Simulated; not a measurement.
# F6K2Mn2, r2SCAN: a self-consistent calculation at fixed positions

Program: an electronic-structure code (development build), plane waves with its own PAW datasets. The cell is a slab in vacuum. It was generated, and needn't be a real material.

## Input

Lengths are in Å, energies in eV and positions fractional. Keys for the starting density, mixing and convergence are left out.

```yaml
crystal:
  lattice:
    - [4.338627, 0.0, 0.0]
    - [0.071947, 4.23606, 0.0]
    - [0.0, 0.0, 23.44273271]
  atoms:
    - { symbol: F, position: [0.97575, 0.528315, 0.44952115] }
    - { symbol: F, position: [0.925219, 0.515593, 0.63741429] }
    - { symbol: F, position: [0.996166, 0.9916, 0.36258572] }
    - { symbol: F, position: [0.994621, 0.960838, 0.54189671] }
    - { symbol: F, position: [0.534341, 0.966375, 0.4526223] }
    - { symbol: F, position: [0.462536, 0.982541, 0.63114357] }
    - { symbol: K, position: [0.502962, 0.451532, 0.37524529] }
    - { symbol: K, position: [0.465825, 0.472167, 0.54950347] }
    - { symbol: Mn, position: [0.970667, 0.951882, 0.4479115] }
    - { symbol: Mn, position: [0.01326, 0.966046, 0.62889876] }
kpoints:
  mp_grid: { grid: [4, 4, 1], shift: [0.5, 0.0, 0.0] }
magnetization:
  spin_polarized: false
scf:
  occupations: { method: fermi_dirac }
  lower_state_search: "off"
hamiltonian:
  pseudopotentials: { kind: paw }
  xc: r2scan
efield:
  axis: 3
  dipole_correction: true
  amplitude: -0.028
basis:
  ecutwfc: 500
```

## Result

- Free energy: -15753.9935 eV per cell, -1575.3994 eV per atom (its zero depends on the PAW datasets)
- Energy extrapolated to zero smearing: -15753.7742 eV per cell
- Valence electrons: 90
- k-points at the start of the run: 8
- Spin: not polarised

Electrons near each atom are the smooth valence density's integral over a sphere (radii in Å: F 0.96, K 1.40, Mn 1.40). The spheres may overlap, only waves up to 11 Å⁻¹ are summed, and the values aren't ionic charges.

| Atom | Electrons |
|---|---|
| F 1 | 6.77 |
| F 2 | 6.70 |
| F 3 | 6.70 |
| F 4 | 6.71 |
| F 5 | 6.74 |
| F 6 | 6.71 |
| K 7 | 7.81 |
| K 8 | 7.80 |
| Mn 9 | 14.81 |
| Mn 10 | 14.25 |

Long-wave Fourier components of the smooth valence density, as its integral over the cell times exp(-iG·r), in electrons:

| h k l | d, Å | Re | Im |
|---|---|---|---|
| 0 0 1 | 23.443 | -73.0 | 5.19 |
| 0 0 2 | 11.721 | 32.4 | -4.49 |
| 0 0 3 | 7.814 | 7.66 | -3.57 |
| 0 0 4 | 5.861 | -26.4 | 14.9 |
| 0 0 5 | 4.689 | 19.8 | -22.7 |
| 1 0 0 | 4.338 | 23.5 | 4.05 |
| 1 0 1 | 4.266 | -17.1 | 0.24 |
| 1 0 -1 | 4.266 | -20.3 | -7.35 |
| 0 1 0 | 4.236 | 23.2 | 8.74 |
| 0 1 1 | 4.169 | -20.9 | -3.88 |
| 0 1 -1 | 4.169 | -16.8 | -11.4 |
| 1 0 2 | 4.068 | 4.38 | -1.05 |
| 1 0 -2 | 4.068 | 10.9 | 5.81 |
| 0 1 2 | 3.984 | 10.2 | 0.85 |

This state isn't known to be the ground state.
